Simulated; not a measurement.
# Rb2Pt3S4Br6C2H2, a composed functional: a self-consistent calculation at fixed positions

Program: an electronic-structure code (development build), plane waves with its own PAW datasets. The cell is a stack of two films. It was generated, and needn't be a real material.

## Input

Lengths are in Å, energies in eV and positions fractional. Keys for the starting density, mixing and convergence are left out.

```yaml
crystal:
  lattice:
    - [6.842887, -0.00488, -0.014613]
    - [0.69636, -6.667703, 0.012527]
    - [-0.023688, -0.023386, 11.103683]
  atoms:
    - { symbol: Rb, position: [0.062013, 0.500426, 0.22872] }
    - { symbol: Rb, position: [0.593303, 0.346405, 0.378962] }
    - { symbol: Pt, position: [0.481294, 0.648097, 0.076574] }
    - { symbol: S, position: [0.632307, 0.863236, 0.214169] }
    - { symbol: S, position: [0.72578, 0.336908, 0.055409] }
    - { symbol: S, position: [0.021734, 0.992993, 0.399545] }
    - { symbol: S, position: [0.213545, 0.977055, 0.099806] }
    - { symbol: Pt, position: [0.327258, 0.928925, 0.309176] }
    - { symbol: Pt, position: [0.466861, 0.150259, 0.075227] }
    - { symbol: Br, position: [0.608381, 0.772489, 0.534533] }
    - { symbol: Br, position: [0.952454, 0.271094, 0.562492] }
    - { symbol: Br, position: [0.056903, 0.767187, 0.74567] }
    - { symbol: Br, position: [0.858059, 0.276886, 0.891597] }
    - { symbol: Br, position: [0.528124, 0.767404, 0.863711] }
    - { symbol: Br, position: [0.4039, 0.267821, 0.685906] }
    - { symbol: C, position: [0.239783, 0.852785, 0.880669] }
    - { symbol: C, position: [0.232292, 0.34856, 0.548893] }
    - { symbol: H, position: [0.237466, 0.007644, 0.87464] }
    - { symbol: H, position: [0.234326, 0.502402, 0.547437] }
kpoints:
  mp_grid: { grid: [3, 3, 2], shift: [0.5, 0.5, 0.0] }
magnetization:
  spin_polarized: false
scf:
  occupations: { method: fermi_dirac }
  lower_state_search: "off"
hamiltonian:
  pseudopotentials: { kind: paw }
  xc:
    exchange: { pbe: { weight: 1.0, kappa: 0.855, mu: 0.1726 } }
    correlation: lyp
basis:
  ecutwfc: 420
```

## Result

- Free energy: -64436.7007 eV per cell, -3391.4053 eV per atom (its zero depends on the PAW datasets)
- Energy extrapolated to zero smearing: -64436.5267 eV per cell
- Valence electrons: 148
- k-points at the start of the run: 10
- Spin: not polarised

Electrons near each atom are the smooth valence density's integral over a sphere (radii in Å: Rb 1.40, Pt 1.40, S 1.32, Br 1.40, C 1.06, H 0.66). The spheres may overlap, only waves up to 11 Å⁻¹ are summed, and the values aren't ionic charges.

| Atom | Electrons |
|---|---|
| Rb 1 | 7.43 |
| Rb 2 | 7.46 |
| Pt 3 | 16.82 |
| S 4 | 5.28 |
| S 5 | 5.60 |
| S 6 | 5.17 |
| S 7 | 5.38 |
| Pt 8 | 16.91 |
| Pt 9 | 17.07 |
| Br 10 | 5.95 |
| Br 11 | 6.04 |
| Br 12 | 6.00 |
| Br 13 | 6.22 |
| Br 14 | 6.14 |
| Br 15 | 6.11 |
| C 16 | 3.78 |
| C 17 | 3.87 |
| H 18 | 0.95 |
| H 19 | 0.94 |

Long-wave Fourier components of the smooth valence density, as its integral over the cell times exp(-iG·r), in electrons:

| h k l | d, Å | Re | Im |
|---|---|---|---|
| 0 0 1 | 11.104 | 19.0 | -29.6 |
| 1 0 0 | 6.805 | -36.5 | -18.4 |
| 0 1 0 | 6.667 | 13.5 | 1.45 |
| 1 0 -1 | 5.814 | -14.9 | -18.3 |
| 1 0 1 | 5.790 | -32.7 | 19.4 |
| 0 1 1 | 5.727 | 3.27 | -5.91 |
| 0 1 -1 | 5.705 | -4.03 | 14.5 |
| 0 0 2 | 5.552 | 6.24 | -12.6 |
| 1 1 0 | 5.033 | 3.01 | -25.2 |
| 1 1 -1 | 4.585 | 16.8 | -8.30 |
| 1 1 1 | 4.583 | -7.15 | -1.66 |
| 1 -1 0 | 4.531 | -14.8 | -9.11 |
| 1 0 -2 | 4.312 | -12.5 | -3.69 |
| 1 0 2 | 4.292 | -14.3 | 27.4 |

This state isn't known to be the ground state.
